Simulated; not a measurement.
# Cu4Bi4S8, a composed functional +U: a self-consistent calculation at fixed positions

Program: an electronic-structure code (development build), plane waves with its own PAW datasets. The cell matches entry 9003581 of the Crystallography Open Database, at 1.033 times its volume per atom.

## Input

Lengths are in Å, energies in eV and positions fractional. Keys for the starting density, mixing and convergence are left out.

```yaml
crystal:
  lattice:
    - [6.20136433, 0.0, 0.0]
    - [0.0, 3.95405217, 0.0]
    - [0.0, 0.0, 14.70776789]
  atoms:
    - { symbol: Cu, position: [0.7508, 0.75, 0.1721], spin: 1.0 }
    - { symbol: Cu, position: [0.7492, 0.25, 0.6721], spin: 1.0 }
    - { symbol: Cu, position: [0.2508, 0.75, 0.3279], spin: 1.0 }
    - { symbol: Cu, position: [0.2492, 0.25, 0.8279], spin: 1.0 }
    - { symbol: Bi, position: [0.2315, 0.25, 0.06294] }
    - { symbol: Bi, position: [0.2685, 0.75, 0.56294] }
    - { symbol: Bi, position: [0.7315, 0.25, 0.43706] }
    - { symbol: Bi, position: [0.7685, 0.75, 0.93706] }
    - { symbol: S, position: [0.6353, 0.25, 0.0976] }
    - { symbol: S, position: [0.8647, 0.75, 0.5976] }
    - { symbol: S, position: [0.1353, 0.25, 0.4024] }
    - { symbol: S, position: [0.3647, 0.75, 0.9024] }
    - { symbol: S, position: [0.1261, 0.75, 0.1774] }
    - { symbol: S, position: [0.3739, 0.25, 0.6774] }
    - { symbol: S, position: [0.6261, 0.75, 0.3226] }
    - { symbol: S, position: [0.8739, 0.25, 0.8226] }
kpoints:
  mp_grid: { grid: [3, 5, 2], shift: [0.0, 0.5, 0.0] }
magnetization:
  spin_polarized: true
scf:
  occupations: { method: cold, width: 0.0227 }
  lower_state_search: "off"
hamiltonian:
  pseudopotentials: { kind: paw }
  xc:
    exchange: { pbe: { weight: 1.0, kappa: 0.592, mu: 0.184 } }
    correlation: { lda: 1.0 }
  hubbard:
    projectors: all-electron-ortho-atomic
    sites: [{ species: Cu, l: d, u_eff: 3.7 }]
basis:
  ecutwfc: 420
```

## Result

- Free energy: -83543.1962 eV per cell, -5221.4498 eV per atom (its zero depends on the PAW datasets)
- Energy extrapolated to zero smearing: -83543.1962 eV per cell
- Valence electrons: 184
- k-points at the start of the run: 12
- Spin: collinear, with every site's spin moment under 0.01 μB

Electrons near each atom are the smooth valence density's integral over a sphere (radii in Å: Cu 1.40, Bi 1.40, S 1.32). The spheres may overlap, only waves up to 11 Å⁻¹ are summed, and the values aren't ionic charges.

| Atom | Electrons |
|---|---|
| Cu 1 | 18.66 |
| Cu 2 | 18.66 |
| Cu 3 | 18.66 |
| Cu 4 | 18.66 |
| Bi 5 | 12.73 |
| Bi 6 | 12.73 |
| Bi 7 | 12.73 |
| Bi 8 | 12.73 |
| S 9 | 5.37 |
| S 10 | 5.37 |
| S 11 | 5.37 |
| S 12 | 5.37 |
| S 13 | 5.37 |
| S 14 | 5.37 |
| S 15 | 5.37 |
| S 16 | 5.37 |

Long-wave Fourier components of the smooth valence density, as its integral over the cell times exp(-iG·r), in electrons:

| h k l | d, Å | Re | Im |
|---|---|---|---|
| 0 0 2 | 7.354 | -9.29 | 0.00 |
| 1 0 1 | 5.714 | 0.81 | 0.00 |
| 1 0 -1 | 5.714 | 0.81 | 0.00 |
| 1 0 2 | 4.741 | 27.3 | 0.00 |
| 1 0 -2 | 4.741 | -27.3 | 0.00 |
| 1 0 3 | 3.846 | -6.12 | 0.00 |
| 1 0 -3 | 3.846 | -6.12 | 0.00 |
| 0 1 1 | 3.818 | 46.2 | 0.00 |
| 0 1 -1 | 3.818 | -46.2 | 0.00 |
| 0 0 4 | 3.677 | -38.6 | 0.00 |
| 1 1 1 | 3.252 | -48.4 | 0.00 |
| 1 1 -1 | 3.252 | -48.4 | 0.00 |
| 1 -1 1 | 3.252 | 48.4 | 0.00 |
| 1 -1 -1 | 3.252 | 48.4 | 0.00 |

This state isn't known to be the ground state.
